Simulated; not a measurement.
# Li2Ni4O12Cl2, PBE +U: a self-consistent calculation at fixed positions

Program: an electronic-structure code (development build), plane waves with its own PAW datasets. The cell is a known structure type with other elements put in, at an estimated volume. It was generated, and needn't be a real material.

## Input

Lengths are in Å, energies in eV and positions fractional. Keys for the starting density, mixing and convergence are left out.

```yaml
crystal:
  lattice:
    - [5.06830014, 0.0, 0.0]
    - [-2.53414956, 4.38928011, 0.0]
    - [0.0, 0.0, 14.22433032]
  atoms:
    - { symbol: Li, position: [0.0, 0.0, 0.0] }
    - { symbol: Li, position: [0.0, 0.0, 0.5] }
    - { symbol: Ni, position: [0.3333, 0.6667, 0.0], spin: 2.0 }
    - { symbol: Ni, position: [0.3333, 0.6667, 0.5], spin: 2.0 }
    - { symbol: Ni, position: [0.6667, 0.3333, 0.0], spin: 2.0 }
    - { symbol: Ni, position: [0.6667, 0.3333, 0.5], spin: 2.0 }
    - { symbol: O, position: [0.0, 0.63615, 0.0667] }
    - { symbol: O, position: [0.0, 0.63615, 0.5667] }
    - { symbol: O, position: [0.36385, 0.36385, 0.0667] }
    - { symbol: O, position: [0.36385, 0.36385, 0.5667] }
    - { symbol: O, position: [0.63615, 0.0, 0.0667] }
    - { symbol: O, position: [0.63615, 0.0, 0.5667] }
    - { symbol: O, position: [0.36385, 0.0, 0.4333] }
    - { symbol: O, position: [0.36385, 0.0, 0.9333] }
    - { symbol: O, position: [0.63615, 0.63615, 0.4333] }
    - { symbol: O, position: [0.63615, 0.63615, 0.9333] }
    - { symbol: O, position: [0.0, 0.36385, 0.4333] }
    - { symbol: O, position: [0.0, 0.36385, 0.9333] }
    - { symbol: Cl, position: [0.0, 0.0, 0.25] }
    - { symbol: Cl, position: [0.0, 0.0, 0.75] }
kpoints:
  mp_grid: { grid: [4, 4, 2], shift: [0.0, 0.0, 0.5] }
magnetization:
  spin_polarized: true
scf:
  occupations: { method: cold, width: 0.0175 }
hamiltonian:
  pseudopotentials: { kind: paw }
  xc: pbe
  hubbard:
    projectors: all-electron-ortho-atomic
    sites: [{ species: Ni, l: d, u_eff: 5.64 }]
basis:
  ecutwfc: 420
```

## Result

- Free energy: -32699.7290 eV per cell, -1634.9865 eV per atom (its zero depends on the PAW datasets)
- Energy extrapolated to zero smearing: -32699.7287 eV per cell
- Valence electrons: 164
- k-points at the start of the run: 10
- Spin: collinear
- Total spin moment of the cell: about -8.0 μB

Electrons near each atom are the smooth valence density's integral over a sphere (radii in Å: Li 1.40, Ni 1.38, O 0.95, Cl 1.28). The spheres may overlap, only waves up to 11 Å⁻¹ are summed, and the values aren't ionic charges. The spin moments are the program's own, from other spheres that don't overlap.

| Atom | Electrons | Spin moment, μB |
|---|---|---|
| Li 1 | 3.46 | 0.00 |
| Li 2 | 3.46 | 0.00 |
| Ni 3 | 19.04 | 0.61 |
| Ni 4 | 19.04 | 0.61 |
| Ni 5 | 19.04 | 0.61 |
| Ni 6 | 19.04 | 0.61 |
| O 7 | 5.46 | -0.63 |
| O 8 | 5.46 | -0.63 |
| O 9 | 5.46 | -0.63 |
| O 10 | 5.46 | -0.63 |
| O 11 | 5.46 | -0.63 |
| O 12 | 5.46 | -0.63 |
| O 13 | 5.46 | -0.63 |
| O 14 | 5.46 | -0.63 |
| O 15 | 5.46 | -0.63 |
| O 16 | 5.46 | -0.63 |
| O 17 | 5.46 | -0.63 |
| O 18 | 5.46 | -0.63 |
| Cl 19 | 5.80 | -0.95 |
| Cl 20 | 5.80 | -0.95 |

Long-wave Fourier components of the smooth valence density, as its integral over the cell times exp(-iG·r), in electrons:

| h k l | d, Å | Re | Im |
|---|---|---|---|
| 0 0 2 | 7.112 | 106 | 0.00 |
| 0 1 0 | 4.389 | -22.7 | 0.00 |
| 1 0 0 | 4.389 | -22.7 | 0.00 |
| 1 -1 0 | 4.389 | -22.8 | 0.00 |
| 0 1 2 | 3.735 | -37.7 | 0.00 |
| 0 1 -2 | 3.735 | -37.7 | 0.00 |
| 1 0 2 | 3.735 | -37.7 | 0.00 |
| 1 0 -2 | 3.735 | -37.7 | 0.00 |
| 1 -1 2 | 3.735 | -37.7 | 0.00 |
| 1 -1 -2 | 3.735 | -37.7 | 0.00 |
| 0 0 4 | 3.556 | 63.8 | 0.00 |
| 0 1 4 | 2.763 | -15.6 | 0.00 |
| 0 1 -4 | 2.763 | -15.6 | 0.00 |
| 1 0 4 | 2.763 | -15.6 | 0.00 |

This state isn't known to be the ground state.
